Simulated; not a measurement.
# LiSn, HSE06 with spin-orbit coupling: a self-consistent calculation at fixed positions

Program: an electronic-structure code (development build), plane waves with its own PAW datasets. The cell is a crystal's, with a point defect. It was generated, and needn't be a real material.

## Input

Lengths are in Å, energies in eV and positions fractional. Keys for the starting density, mixing and convergence are left out.

```yaml
crystal:
  lattice:
    - [-0.069491, 3.501011, 3.300613]
    - [3.496274, 0.019772, 3.21135]
    - [3.491734, 3.407208, 0.024312]
  atoms:
    - { symbol: Li, position: [0.529987, 0.57093, 0.473626] }
    - { symbol: Sn, position: [0.033481, 0.99576, 0.961617] }
kpoints:
  mp_grid: { grid: [3, 3, 3], shift: [0, 0, 0] }
magnetization:
  noncollinear: true
  spin_orbit: true
scf:
  occupations: { method: fermi_dirac }
hamiltonian:
  pseudopotentials: { kind: paw_fr }
  xc: hse06
basis:
  ecutwfc: 420
```

## Result

The hybrid ran on the mesh above. Its free energy and density were then corrected to a 5×5×5 mesh, by adding the change that a PBE run showed between the two meshes.

- Free energy: -6230.0156 eV per cell, -3115.0078 eV per atom (its zero depends on the PAW datasets)
- Valence electrons: 17
- k-points at the start of the run: 14
- Spin: spinor wavefunctions, with every site's spin moment under 0.01 μB

Electrons near each atom are the smooth valence density's integral over a sphere (radii in Å: Li 1.40, Sn 1.40). The spheres may overlap, only waves up to 11 Å⁻¹ are summed, and the values aren't ionic charges.

| Atom | Electrons |
|---|---|
| Li 1 | 2.32 |
| Sn 2 | 11.96 |

Long-wave Fourier components of the smooth valence density, as its integral over the cell times exp(-iG·r), in electrons:

| h k l | d, Å | Re | Im |
|---|---|---|---|
| 1 0 0 | 4.023 | 7.72 | -1.69 |
| 1 1 1 | 3.918 | 8.00 | 1.50 |
| 0 1 0 | 3.879 | 7.93 | 1.15 |
| 0 0 1 | 3.877 | 7.46 | 1.99 |
| 0 1 1 | 3.528 | 10.6 | 1.88 |
| 1 0 1 | 3.442 | 10.8 | 0.23 |
| 1 1 0 | 3.242 | 9.78 | -2.63 |
| 1 -1 0 | 2.490 | 8.22 | -1.18 |
| 1 1 2 | 2.438 | 7.95 | 1.48 |
| 1 0 -1 | 2.410 | 7.40 | -3.42 |
| 2 1 1 | 2.401 | 7.73 | -1.98 |
| 1 2 1 | 2.365 | 7.39 | -0.73 |
| 0 1 -1 | 2.321 | 7.47 | -2.26 |
| 1 -1 -1 | 2.136 | 3.55 | -2.77 |

This state isn't known to be the ground state.
